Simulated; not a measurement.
# O8La4AuLi, PBE: a self-consistent calculation at fixed positions

Program: an electronic-structure code (development build), plane waves with its own PAW datasets. The cell is disordered. It was generated, and needn't be a real material.

## Input

Lengths are in Å, energies in eV and positions fractional. Keys for the starting density, mixing and convergence are left out.

```yaml
crystal:
  lattice:
    - [5.760588, -0.554361, -0.141195]
    - [1.37194, 5.382864, 0.450372]
    - [0.332964, -1.172585, 6.437683]
  atoms:
    - { symbol: O, position: [0.719324, 0.825158, 0.382323] }
    - { symbol: O, position: [0.46644, 0.922751, 0.044363] }
    - { symbol: O, position: [0.959668, 0.612639, 0.524203] }
    - { symbol: O, position: [0.98098, 0.911714, 0.525816] }
    - { symbol: La, position: [0.374409, 0.829058, 0.675798] }
    - { symbol: La, position: [0.80896, 0.432461, 0.836781] }
    - { symbol: La, position: [0.663427, 0.32287, 0.351415] }
    - { symbol: La, position: [0.084159, 0.78648, 0.151837] }
    - { symbol: Au, position: [0.370478, 0.290424, 0.999264] }
    - { symbol: O, position: [0.37293, 0.007501, 0.335578] }
    - { symbol: O, position: [0.517484, 0.639386, 0.115633] }
    - { symbol: O, position: [0.191638, 0.445952, 0.644717] }
    - { symbol: O, position: [0.971282, 0.987799, 0.833429] }
    - { symbol: Li, position: [0.16, 0.33559, 0.343876] }
kpoints:
  mp_grid: { grid: [3, 4, 3], shift: [0.0, 0.5, 0.5] }
magnetization:
  spin_polarized: false
scf:
  occupations: { method: fermi_dirac }
  lower_state_search: "off"
hamiltonian:
  pseudopotentials: { kind: paw }
  xc: pbe
basis:
  ecutwfc: 420
```

## Result

- Free energy: -42887.5043 eV per cell, -3063.3932 eV per atom (its zero depends on the PAW datasets)
- Energy extrapolated to zero smearing: -42887.3989 eV per cell
- Valence electrons: 114
- k-points at the start of the run: 18
- Spin: not polarised

Electrons near each atom are the smooth valence density's integral over a sphere (radii in Å: O 0.95, La 1.40, Au 1.40, Li 1.40). The spheres may overlap, only waves up to 11 Å⁻¹ are summed, and the values aren't ionic charges.

| Atom | Electrons |
|---|---|
| O 1 | 5.47 |
| O 2 | 5.58 |
| O 3 | 5.52 |
| O 4 | 5.48 |
| La 5 | 8.26 |
| La 6 | 8.30 |
| La 7 | 8.26 |
| La 8 | 8.32 |
| Au 9 | 18.03 |
| O 10 | 5.55 |
| O 11 | 5.59 |
| O 12 | 5.52 |
| O 13 | 5.53 |
| Li 14 | 3.41 |

Long-wave Fourier components of the smooth valence density, as the integral over the cell of the density times exp(-iG·r), in electrons:

| h k l | d, Å | Re | Im |
|---|---|---|---|
| 0 0 1 | 6.520 | 6.87 | -3.83 |
| 1 0 0 | 5.714 | -7.46 | -10.9 |
| 0 1 0 | 5.488 | 0.01 | 2.78 |
| 1 0 1 | 4.423 | -14.8 | 0.60 |
| 0 1 -1 | 4.395 | -4.94 | -8.35 |
| 1 1 0 | 4.305 | -5.99 | 6.06 |
| 1 0 -1 | 4.181 | -19.2 | -21.7 |
| 0 1 1 | 4.027 | 0.37 | -17.1 |
| 1 -1 0 | 3.684 | 5.36 | -13.3 |
| 1 1 -1 | 3.637 | -0.91 | -2.25 |
| 1 1 1 | 3.549 | 3.02 | 4.35 |
| 1 -1 1 | 3.348 | 3.89 | -4.22 |
| 0 0 2 | 3.260 | 12.0 | 0.85 |
| 1 -1 -1 | 3.083 | 14.2 | -2.12 |

This state isn't known to be the ground state.
